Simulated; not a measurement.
# Pb3Y, PBE: a self-consistent calculation at fixed positions

Program: an electronic-structure code (development build), plane waves with its own PAW datasets. The cell is strained, with displaced atoms. It was generated, and needn't be a real material.

## Input

Lengths are in Å, energies in eV and positions fractional. Keys for the starting density, mixing and convergence are left out.

```yaml
crystal:
  lattice:
    - [4.805953, 0.000739, -0.004542]
    - [0.000739, 4.818568, -0.003268]
    - [-0.004542, -0.003268, 4.830995]
  atoms:
    - { symbol: Pb, position: [0.011042, 0.506605, 0.546386] }
    - { symbol: Pb, position: [0.441058, 0.975349, 0.451133] }
    - { symbol: Pb, position: [0.462984, 0.5316, 0.029661] }
    - { symbol: "Y", position: [0.984861, 0.984037, 0.004571] }
kpoints:
  mp_grid: { grid: [4, 4, 4], shift: [0.0, 0.0, 0.0] }
magnetization:
  spin_polarized: false
scf:
  occupations: { method: fermi_dirac }
  lower_state_search: "off"
hamiltonian:
  pseudopotentials: { kind: paw }
  xc: pbe
basis:
  ecutwfc: 420
```

## Result

- Free energy: -39568.3752 eV per cell, -9892.0938 eV per atom (its zero depends on the PAW datasets)
- Energy extrapolated to zero smearing: -39568.3412 eV per cell
- Valence electrons: 53
- k-points at the start of the run: 36
- Spin: not polarised

Electrons near each atom are the smooth valence density's integral over a sphere (radii in Å: Pb 1.40, Y 1.40). The spheres may overlap, only waves up to 11 Å⁻¹ are summed, and the values aren't ionic charges.

| Atom | Electrons |
|---|---|
| Pb 1 | 12.10 |
| Pb 2 | 12.14 |
| Pb 3 | 12.12 |
| Y 4 | 8.85 |

Long-wave Fourier components of the smooth valence density, as its integral over the cell times exp(-iG·r), in electrons:

| h k l | d, Å | Re | Im |
|---|---|---|---|
| 0 0 1 | 4.831 | -2.09 | -2.36 |
| 0 1 0 | 4.819 | -2.80 | 4.99 |
| 1 0 0 | 4.806 | -1.91 | -6.31 |
| 0 1 -1 | 3.414 | -2.79 | 4.28 |
| 1 0 -1 | 3.410 | -1.67 | -4.06 |
| 0 1 1 | 3.409 | -1.57 | -2.91 |
| 1 0 1 | 3.404 | -3.90 | 8.21 |
| 1 1 0 | 3.403 | -1.49 | -1.87 |
| 1 -1 0 | 3.402 | -3.14 | 1.85 |
| 1 1 -1 | 2.785 | 24.9 | 5.30 |
| 1 -1 -1 | 2.782 | 23.8 | 5.23 |
| 1 -1 1 | 2.781 | 23.9 | 2.74 |
| 1 1 1 | 2.779 | 22.4 | 2.12 |
| 0 0 2 | 2.416 | 18.7 | -2.19 |

This state isn't known to be the ground state.
